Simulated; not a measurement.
# Co, a composed functional: a self-consistent calculation at fixed positions

Program: an electronic-structure code (development build), plane waves with its own PAW datasets. The cell is a known structure type with other elements put in, at an estimated volume. It was generated, and needn't be a real material.

## Input

Lengths are in Å, energies in eV and positions fractional. Keys for the starting density, mixing and convergence are left out.

```yaml
crystal:
  lattice:
    - [-1.39925, 1.39925, 1.39925]
    - [1.39925, -1.39925, 1.39925]
    - [1.39925, 1.39925, -1.39925]
  symmetry: { detect: false, time_reversal: true }
  atoms:
    - { symbol: Co, position: [0.0, 0.0, 0.0], spin: 3.0 }
kpoints:
  mp_grid: { grid: [6, 6, 6], shift: [0, 0, 0] }
magnetization:
  spin_polarized: true
scf:
  occupations: { method: fermi_dirac, width: 0.0322 }
hamiltonian:
  pseudopotentials: { kind: paw }
  xc: { exchange: pbesol, correlation: pbesol, exx: { coeff: 0.089 } }
basis:
  ecutwfc: 420
```

## Result

The hybrid ran on the mesh above. Its free energy and density were then corrected to a 9×9×9 mesh, by adding the change that a PBEsol run showed between the two meshes.

- Free energy: -5095.5137 eV per cell, -5095.5137 eV per atom (its zero depends on the PAW datasets)
- Valence electrons: 17
- k-points at the start of the run: 112
- Spin: collinear
- Total spin moment of the cell: about 1.7 μB

Electrons near each atom are the smooth valence density's integral over a sphere (radii in Å: Co 1.39). The spheres may overlap, only waves up to 11 Å⁻¹ are summed, and the values aren't ionic charges. The spin moments are the program's own, from other spheres that don't overlap.

| Atom | Electrons | Spin moment, μB |
|---|---|---|
| Co 1 | 16.98 | 1.89 |

Long-wave Fourier components of the smooth valence density, as its integral over the cell times exp(-iG·r), in electrons:

| h k l | d, Å | Re | Im |
|---|---|---|---|
| 0 0 1 | 1.979 | 9.43 | 0.00 |
| 0 1 0 | 1.979 | 9.43 | 0.00 |
| 0 1 -1 | 1.979 | 9.42 | 0.00 |
| 1 0 0 | 1.979 | 9.42 | 0.00 |
| 1 0 -1 | 1.979 | 9.43 | 0.00 |
| 1 -1 0 | 1.979 | 9.43 | 0.00 |
| 1 1 -1 | 1.399 | 6.41 | 0.00 |
| 1 -1 1 | 1.399 | 6.41 | 0.00 |
| 1 -1 -1 | 1.399 | 6.42 | 0.00 |
| 0 2 -1 | 1.143 | 4.65 | 0.00 |
| 1 1 0 | 1.143 | 4.65 | 0.00 |
| 1 1 -2 | 1.143 | 4.65 | 0.00 |
| 2 0 -1 | 1.143 | 4.65 | 0.00 |
| 2 -1 0 | 1.143 | 4.65 | 0.00 |

This state isn't known to be the ground state.
